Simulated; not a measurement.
# RuNaO2Lu2H4, a composed functional: a self-consistent calculation at fixed positions

Program: an electronic-structure code (development build), plane waves with its own PAW datasets. The cell is a stack of two films. It was generated, and needn't be a real material.

## Input

Lengths are in Å, energies in eV and positions fractional. Keys for the starting density, mixing and convergence are left out.

```yaml
crystal:
  lattice:
    - [3.202506, 0.069137, -0.064931]
    - [1.661127, 2.845129, -0.106899]
    - [-0.241226, -0.319309, 11.682392]
  atoms:
    - { symbol: Ru, position: [0.954982, 0.778782, 0.137415] }
    - { symbol: Na, position: [0.305144, 0.106377, 0.3226] }
    - { symbol: O, position: [0.627589, 0.446161, 0.212303] }
    - { symbol: O, position: [0.308316, 0.100041, 0.056782] }
    - { symbol: Lu, position: [0.102466, 0.131388, 0.536532] }
    - { symbol: Lu, position: [0.438172, 0.45717, 0.81438] }
    - { symbol: H, position: [0.429898, 0.465358, 0.607938] }
    - { symbol: H, position: [0.775248, 0.793901, 0.885744] }
    - { symbol: H, position: [0.768616, 0.786701, 0.470287] }
    - { symbol: H, position: [0.113314, 0.124303, 0.743364] }
kpoints:
  mp_grid: { grid: [7, 6, 2], shift: [0.0, 0.5, 0.5] }
magnetization:
  spin_polarized: false
scf:
  occupations: { method: fermi_dirac, width: 0.0168 }
  lower_state_search: "off"
hamiltonian:
  pseudopotentials: { kind: paw }
  xc: { exchange: slater, correlation: none }
total_charge: -2
basis:
  ecutwfc: 420
```

## Result

- Free energy: -36786.7541 eV per cell, -3678.6754 eV per atom (its zero depends on the PAW datasets)
- Energy extrapolated to zero smearing: -36786.7512 eV per cell
- Valence electrons: 93
- k-points at the start of the run: 42
- Spin: not polarised

Electrons near each atom are the smooth valence density's integral over a sphere (radii in Å: Ru 1.40, Na 1.40, O 0.95, Lu 1.40, H 0.66). The spheres may overlap, only waves up to 11 Å⁻¹ are summed, and the values aren't ionic charges.

| Atom | Electrons |
|---|---|
| Ru 1 | 15.79 |
| Na 2 | 8.88 |
| O 3 | 5.76 |
| O 4 | 5.66 |
| Lu 5 | 23.51 |
| Lu 6 | 23.39 |
| H 7 | 0.72 |
| H 8 | 0.73 |
| H 9 | 0.74 |
| H 10 | 0.73 |

Long-wave Fourier components of the smooth valence density, as its integral over the cell times exp(-iG·r), in electrons:

| h k l | d, Å | Re | Im |
|---|---|---|---|
| 0 0 1 | 11.663 | -2.04 | 2.52 |
| 0 0 2 | 5.832 | -2.97 | -6.91 |
| 0 0 3 | 3.888 | -37.9 | 0.58 |
| 0 0 4 | 2.916 | 2.20 | -34.3 |
| 1 1 0 | 2.829 | 7.87 | -4.59 |
| 0 1 0 | 2.806 | 1.57 | -14.7 |
| 1 1 -1 | 2.789 | 6.61 | 8.74 |
| 0 1 -1 | 2.761 | -23.2 | 29.5 |
| 1 0 0 | 2.731 | 0.03 | -19.6 |
| 1 1 1 | 2.712 | -1.54 | 38.9 |
| 0 1 1 | 2.696 | -7.41 | -0.06 |
| 1 0 -1 | 2.663 | -19.4 | 19.8 |
| 1 0 1 | 2.654 | -7.32 | -3.21 |
| 1 1 -2 | 2.609 | -4.79 | -23.3 |

This state isn't known to be the ground state.
